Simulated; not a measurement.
# Rb2F6Ge, r2SCAN: a self-consistent calculation at fixed positions

Program: an electronic-structure code (development build), plane waves with its own PAW datasets. The cell is a known structure type with other elements put in, at an estimated volume, with no exact symmetry. It was generated, and needn't be a real material.

## Input

Lengths are in Å, energies in eV and positions fractional. Keys for the starting density, mixing and convergence are left out.

```yaml
crystal:
  lattice:
    - [5.73855025, -0.08737108, -0.09126413]
    - [-2.94494043, 5.10588204, -0.00421113]
    - [-0.07511195, -0.04736789, 4.74505168]
  atoms:
    - { symbol: Rb, position: [0.319397, 0.670115, 0.675538] }
    - { symbol: Rb, position: [0.634827, 0.305012, 0.259497] }
    - { symbol: F, position: [0.143569, 0.853217, 0.208957] }
    - { symbol: F, position: [0.139825, 0.2947, 0.204521] }
    - { symbol: F, position: [0.707832, 0.879501, 0.217342] }
    - { symbol: F, position: [0.842905, 0.145931, 0.770803] }
    - { symbol: F, position: [0.272172, 0.128875, 0.794551] }
    - { symbol: F, position: [0.859791, 0.703326, 0.781769] }
    - { symbol: Ge, position: [0.9772, 0.970617, 0.030729] }
kpoints:
  mp_grid: { grid: [4, 4, 4], shift: [0.5, 0.0, 0.0] }
magnetization:
  spin_polarized: false
scf:
  occupations: { method: fermi_dirac }
  lower_state_search: "off"
hamiltonian:
  pseudopotentials: { kind: paw }
  xc: r2scan
total_charge: -2
basis:
  ecutwfc: 500
```

## Result

- Free energy: -15705.0830 eV per cell, -1745.0092 eV per atom (its zero depends on the PAW datasets)
- Energy extrapolated to zero smearing: -15705.0664 eV per cell
- Valence electrons: 76
- k-points at the start of the run: 32
- Spin: not polarised

Electrons near each atom are the smooth valence density's integral over a sphere (radii in Å: Rb 1.40, F 0.96, Ge 1.40). The spheres may overlap, only waves up to 11 Å⁻¹ are summed, and the values aren't ionic charges.

| Atom | Electrons |
|---|---|
| Rb 1 | 7.56 |
| Rb 2 | 7.58 |
| F 3 | 6.93 |
| F 4 | 6.83 |
| F 5 | 6.93 |
| F 6 | 6.79 |
| F 7 | 6.82 |
| F 8 | 6.84 |
| Ge 9 | 16.33 |

Long-wave Fourier components of the smooth valence density, as its integral over the cell times exp(-iG·r), in electrons:

| h k l | d, Å | Re | Im |
|---|---|---|---|
| 0 1 0 | 5.060 | 19.6 | 1.42 |
| 1 -1 0 | 5.056 | 15.4 | -0.43 |
| 1 0 0 | 4.925 | 17.9 | 0.89 |
| 0 0 1 | 4.742 | 16.8 | -2.54 |
| 0 1 -1 | 3.496 | 15.4 | 2.51 |
| 1 -1 -1 | 3.491 | 14.0 | -0.61 |
| 1 0 -1 | 3.482 | 12.8 | 1.90 |
| 1 -1 1 | 3.428 | 14.1 | -4.30 |
| 0 1 1 | 3.425 | 11.8 | -2.60 |
| 1 0 1 | 3.354 | 14.1 | 1.75 |
| 1 -2 0 | 2.947 | 7.23 | -1.24 |
| 1 1 0 | 2.869 | 8.25 | 4.78 |
| 2 -1 0 | 2.867 | 7.61 | 0.21 |
| 0 2 0 | 2.530 | -7.09 | 2.30 |

This state isn't known to be the ground state.
